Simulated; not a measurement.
# C7NH9, PBE: a self-consistent calculation at fixed positions

Program: an electronic-structure code (development build), plane waves with its own PAW datasets. The system is an isolated atom, molecule or cluster in a periodic box.

## Input

Lengths are in Å, energies in eV and positions fractional. Keys for the starting density, mixing and convergence are left out.

```yaml
crystal:
  lattice:
    - [14.482385, 0.0, 0.0]
    - [0.0, 14.89932, 0.0]
    - [0.0, 0.0, 15.274614]
  atoms:
    - { symbol: C, position: [0.483812041, 0.496795993, 0.456452061] }
    - { symbol: "N", position: [0.54122908, 0.432534027, 0.425594836] }
    - { symbol: C, position: [0.598548153, 0.388861682, 0.481622381] }
    - { symbol: C, position: [0.606020732, 0.412711882, 0.567561878] }
    - { symbol: C, position: [0.543310671, 0.483203996, 0.598861304] }
    - { symbol: C, position: [0.484544474, 0.52724864, 0.540759678] }
    - { symbol: C, position: [0.416260203, 0.598577794, 0.573778014] }
    - { symbol: C, position: [0.419462617, 0.539838912, 0.390155558] }
    - { symbol: H, position: [0.642046584, 0.340055939, 0.455849703] }
    - { symbol: H, position: [0.650154157, 0.379164496, 0.61463909] }
    - { symbol: H, position: [0.549222221, 0.502600861, 0.668299165] }
    - { symbol: H, position: [0.349845843, 0.578173742, 0.568336923] }
    - { symbol: H, position: [0.433112114, 0.659944061, 0.535347062] }
    - { symbol: H, position: [0.435560726, 0.611820779, 0.642363889] }
    - { symbol: H, position: [0.354929595, 0.552116221, 0.415173301] }
    - { symbol: H, position: [0.446950147, 0.607506274, 0.371798249] }
    - { symbol: H, position: [0.416614952, 0.5033141, 0.331700835] }
kpoints:
  mp_grid: { grid: [1, 1, 1], shift: [0.0, 0.0, 0.0] }
magnetization:
  spin_polarized: false
scf:
  occupations: { method: fixed }
  lower_state_search: "off"
hamiltonian:
  pseudopotentials: { kind: paw }
  xc: pbe
basis:
  ecutwfc: 420
```

## Result

- Free energy: -2283.9769 eV per cell, -134.3516 eV per atom (its zero depends on the PAW datasets)
- Valence electrons: 42
- k-points at the start of the run: 1
- Spin: not polarised

Electrons near each atom are the smooth valence density's integral over a sphere (radii in Å: C 1.06, N 1.02, H 0.66). The spheres may overlap, only waves up to 11 Å⁻¹ are summed, and the values aren't ionic charges.

| Atom | Electrons |
|---|---|
| C 1 | 4.89 |
| N 2 | 5.42 |
| C 3 | 4.89 |
| C 4 | 4.63 |
| C 5 | 4.55 |
| C 6 | 4.77 |
| C 7 | 4.67 |
| C 8 | 4.74 |
| H 9 | 0.94 |
| H 10 | 0.88 |
| H 11 | 0.86 |
| H 12 | 0.97 |
| H 13 | 0.85 |
| H 14 | 0.86 |
| H 15 | 0.96 |
| H 16 | 0.84 |
| H 17 | 0.93 |

Long-wave Fourier components of the smooth valence density, as its integral over the cell times exp(-iG·r), in electrons:

| h k l | d, Å | Re | Im |
|---|---|---|---|
| 0 0 1 | 15.275 | -35.8 | 0.85 |
| 0 1 0 | 14.899 | -36.5 | -1.86 |
| 1 0 0 | 14.482 | -36.2 | 1.08 |
| 0 1 1 | 10.666 | 30.1 | 1.68 |
| 0 1 -1 | 10.666 | 31.7 | 2.54 |
| 1 0 1 | 10.509 | 28.9 | -1.99 |
| 1 0 -1 | 10.509 | 32.7 | -0.92 |
| 1 1 0 | 10.385 | 39.1 | 0.75 |
| 1 -1 0 | 10.385 | 24.3 | -1.63 |
| 1 1 1 | 8.588 | -30.5 | 0.26 |
| 1 1 -1 | 8.588 | -36.2 | -1.57 |
| 1 -1 1 | 8.588 | -19.3 | 1.81 |
| 1 -1 -1 | 8.588 | -21.6 | 2.70 |
| 0 0 2 | 7.637 | 20.7 | -1.45 |

This state isn't known to be the ground state.
